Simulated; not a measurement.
# Yb4Br8, PBEsol: a self-consistent calculation at fixed positions

Program: an electronic-structure code (development build), plane waves with its own PAW datasets. The cell is a known structure type with other elements put in, at an estimated volume. It was generated, and needn't be a real material.

## Input

Lengths are in Å, energies in eV and positions fractional. Keys for the starting density, mixing and convergence are left out.

```yaml
crystal:
  lattice:
    - [11.024006, 0.0, 0.0]
    - [0.0, 4.399587, 0.0]
    - [0.0, 0.0, 7.497182]
  atoms:
    - { symbol: Yb, position: [0.17, 0.25, 0.13] }
    - { symbol: Yb, position: [0.33, 0.75, 0.63] }
    - { symbol: Yb, position: [0.67, 0.25, 0.37] }
    - { symbol: Yb, position: [0.83, 0.75, 0.87] }
    - { symbol: Br, position: [0.392, 0.25, 0.377] }
    - { symbol: Br, position: [0.108, 0.75, 0.877] }
    - { symbol: Br, position: [0.892, 0.25, 0.123] }
    - { symbol: Br, position: [0.608, 0.75, 0.623] }
    - { symbol: Br, position: [0.38, 0.25, 0.883] }
    - { symbol: Br, position: [0.12, 0.75, 0.383] }
    - { symbol: Br, position: [0.88, 0.25, 0.617] }
    - { symbol: Br, position: [0.62, 0.75, 0.117] }
kpoints:
  mp_grid: { grid: [2, 4, 3], shift: [0.0, 0.5, 0.0] }
magnetization:
  spin_polarized: false
scf:
  occupations: { method: fermi_dirac }
  lower_state_search: "off"
hamiltonian:
  pseudopotentials: { kind: paw }
  xc: pbesol
basis:
  ecutwfc: 420
```

## Result

- Free energy: -76620.4650 eV per cell, -6385.0387 eV per atom (its zero depends on the PAW datasets)
- Energy extrapolated to zero smearing: -76620.4504 eV per cell
- Valence electrons: 152
- k-points at the start of the run: 8
- Spin: not polarised

Electrons near each atom are the smooth valence density's integral over a sphere (radii in Å: Yb 1.40, Br 1.40). The spheres may overlap, only waves up to 11 Å⁻¹ are summed, and the values aren't ionic charges.

| Atom | Electrons |
|---|---|
| Yb 1 | 22.04 |
| Yb 2 | 22.04 |
| Yb 3 | 22.04 |
| Yb 4 | 22.04 |
| Br 5 | 6.12 |
| Br 6 | 6.12 |
| Br 7 | 6.12 |
| Br 8 | 6.12 |
| Br 9 | 6.11 |
| Br 10 | 6.11 |
| Br 11 | 6.11 |
| Br 12 | 6.11 |

Long-wave Fourier components of the smooth valence density, as the integral over the cell of the density times exp(-iG·r), in electrons:

| h k l | d, Å | Re | Im |
|---|---|---|---|
| 1 0 1 | 6.199 | 28.6 | 0.00 |
| 1 0 -1 | 6.199 | 28.6 | 0.00 |
| 2 0 0 | 5.512 | -38.7 | 0.00 |
| 2 0 1 | 4.441 | -48.2 | 0.00 |
| 2 0 -1 | 4.441 | 48.2 | 0.00 |
| 0 1 1 | 3.795 | -54.3 | 0.00 |
| 0 1 -1 | 3.795 | 54.3 | 0.00 |
| 0 0 2 | 3.749 | -2.59 | 0.00 |
| 1 1 1 | 3.588 | -44.4 | 0.00 |
| 1 1 -1 | 3.588 | -44.4 | 0.00 |
| 1 -1 1 | 3.588 | 44.4 | 0.00 |
| 1 -1 -1 | 3.588 | 44.4 | 0.00 |
| 1 0 2 | 3.549 | -43.2 | 0.00 |
| 1 0 -2 | 3.549 | 43.2 | 0.00 |

This state isn't known to be the ground state.
